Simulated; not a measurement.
# Fe2O6Bi2, LDA +U: a self-consistent calculation at fixed positions

Program: an electronic-structure code (development build), plane waves with its own PAW datasets. The cell is a known structure type with other elements put in, at an estimated volume. It was generated, and needn't be a real material.

## Input

Lengths are in Å, energies in eV and positions fractional. Keys for the starting density, mixing and convergence are left out.

```yaml
crystal:
  lattice:
    - [3.95535398, 0.0, 0.0]
    - [0.0, 3.95535398, 0.0]
    - [0.0, 0.0, 7.91070797]
  atoms:
    - { symbol: Fe, position: [0.0, 0.0, 0.0], spin: 5.0 }
    - { symbol: Fe, position: [0.0, 0.0, 0.5], spin: 5.0 }
    - { symbol: O, position: [0.5, 0.0, 0.0] }
    - { symbol: O, position: [0.5, 0.0, 0.5] }
    - { symbol: O, position: [0.0, 0.5, 0.0] }
    - { symbol: O, position: [0.0, 0.5, 0.5] }
    - { symbol: O, position: [0.0, 0.0, 0.25] }
    - { symbol: O, position: [0.0, 0.0, 0.75] }
    - { symbol: Bi, position: [0.5, 0.5, 0.25] }
    - { symbol: Bi, position: [0.5, 0.5, 0.75] }
kpoints:
  mp_grid: { grid: [5, 5, 3], shift: [0.0, 0.0, 0.5] }
magnetization:
  spin_polarized: true
scf:
  occupations: { method: fermi_dirac }
hamiltonian:
  pseudopotentials: { kind: paw }
  xc: lda
  hubbard:
    projectors: all-electron-ortho-atomic
    sites: [{ species: Fe, l: d, u_eff: 4.31 }]
basis:
  ecutwfc: 420
```

## Result

- Free energy: -36333.7786 eV per cell, -3633.3779 eV per atom (its zero depends on the PAW datasets)
- Energy extrapolated to zero smearing: -36333.7564 eV per cell
- Valence electrons: 98
- k-points at the start of the run: 38 (the crystal's symmetry wasn't imposed)
- Spin: collinear
- Total spin moment of the cell: about 0.0 μB

Electrons near each atom are the smooth valence density's integral over a sphere (radii in Å: Fe 1.40, O 0.95, Bi 1.40). The spheres may overlap, only waves up to 11 Å⁻¹ are summed, and the values aren't ionic charges. The spin moments are the program's own, from other spheres that don't overlap.

| Atom | Electrons | Spin moment, μB |
|---|---|---|
| Fe 1 | 16.13 | -3.84 |
| Fe 2 | 16.13 | 3.84 |
| O 3 | 5.62 | -0.16 |
| O 4 | 5.62 | 0.16 |
| O 5 | 5.62 | -0.16 |
| O 6 | 5.62 | 0.16 |
| O 7 | 5.61 | 0.00 |
| O 8 | 5.61 | 0.00 |
| Bi 9 | 12.36 | 0.00 |
| Bi 10 | 12.36 | 0.00 |

Long-wave Fourier components of the smooth valence density, as its integral over the cell times exp(-iG·r), in electrons:

| h k l | d, Å | Re | Im |
|---|---|---|---|
| 0 0 2 | 3.955 | 15.9 | 0.00 |
| 0 1 0 | 3.955 | 15.9 | 0.00 |
| 1 0 0 | 3.955 | 15.9 | 0.00 |
| 0 1 2 | 2.797 | 27.3 | 0.00 |
| 0 1 -2 | 2.797 | 27.3 | 0.00 |
| 1 0 2 | 2.797 | 27.3 | 0.00 |
| 1 0 -2 | 2.797 | 27.3 | 0.00 |
| 1 1 0 | 2.797 | 27.3 | 0.00 |
| 1 -1 0 | 2.797 | 27.3 | 0.00 |
| 1 1 2 | 2.284 | -13.7 | 0.00 |
| 1 1 -2 | 2.284 | -13.7 | 0.00 |
| 1 -1 2 | 2.284 | -13.7 | 0.00 |
| 1 -1 -2 | 2.284 | -13.7 | 0.00 |
| 0 0 4 | 1.978 | 42.7 | 0.00 |

This state isn't known to be the ground state.
